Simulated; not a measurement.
# ScKS2, a composed functional: a self-consistent calculation at fixed positions

Program: an electronic-structure code (development build), plane waves with its own PAW datasets. The cell is a known structure type with other elements put in, at an estimated volume. It was generated, and needn't be a real material.

## Input

Lengths are in Å, energies in eV and positions fractional. Keys for the starting density, mixing and convergence are left out.

```yaml
crystal:
  lattice:
    - [3.851771, 0.0, 0.0]
    - [-1.925885, 3.335737, 0.0]
    - [-1.925885, 1.111912, 7.110833]
  atoms:
    - { symbol: Sc, position: [0.5, 0.5, 0.5] }
    - { symbol: K, position: [0.0, 0.0, 0.0] }
    - { symbol: S, position: [0.23369, 0.76631, 0.70107] }
    - { symbol: S, position: [0.76631, 0.23369, 0.29893] }
kpoints:
  mp_grid: { grid: [6, 6, 3], shift: [0.0, 0.0, 0.0] }
magnetization:
  spin_polarized: false
scf:
  occupations: { method: fermi_dirac }
  lower_state_search: "off"
hamiltonian:
  pseudopotentials: { kind: paw }
  xc: { exchange: { b88: 0.54, rpbe: 0.46 }, correlation: pbe }
basis:
  ecutwfc: 420
```

## Result

- Free energy: -5500.7202 eV per cell, -1375.1800 eV per atom (its zero depends on the PAW datasets)
- Energy extrapolated to zero smearing: -5500.7202 eV per cell
- Valence electrons: 32
- k-points at the start of the run: 34
- Spin: not polarised

Electrons near each atom are the smooth valence density's integral over a sphere (radii in Å: Sc 1.40, K 1.40, S 1.32). The spheres may overlap, only waves up to 11 Å⁻¹ are summed, and the values aren't ionic charges.

| Atom | Electrons |
|---|---|
| Sc 1 | 9.44 |
| K 2 | 7.90 |
| S 3 | 5.40 |
| S 4 | 5.40 |

Long-wave Fourier components of the smooth valence density, as its integral over the cell times exp(-iG·r), in electrons:

| h k l | d, Å | Re | Im |
|---|---|---|---|
| 0 0 1 | 7.111 | -5.00 | 0.00 |
| 0 0 2 | 3.555 | 7.19 | 0.00 |
| 1 -1 -1 | 3.296 | -0.57 | 0.00 |
| 0 1 0 | 3.296 | -0.57 | 0.00 |
| 1 0 0 | 3.296 | -0.57 | 0.00 |
| 0 1 1 | 3.184 | 6.07 | 0.00 |
| 1 0 -1 | 3.184 | 6.07 | 0.00 |
| 1 -1 0 | 3.184 | 6.07 | 0.00 |
| 0 1 -1 | 2.828 | 15.2 | 0.00 |
| 1 -1 -2 | 2.828 | 15.2 | 0.00 |
| 1 0 1 | 2.828 | 15.2 | 0.00 |
| 0 1 2 | 2.628 | 0.88 | 0.00 |
| 1 0 -2 | 2.628 | 0.88 | 0.00 |
| 1 -1 1 | 2.628 | 0.88 | 0.00 |

This state isn't known to be the ground state.
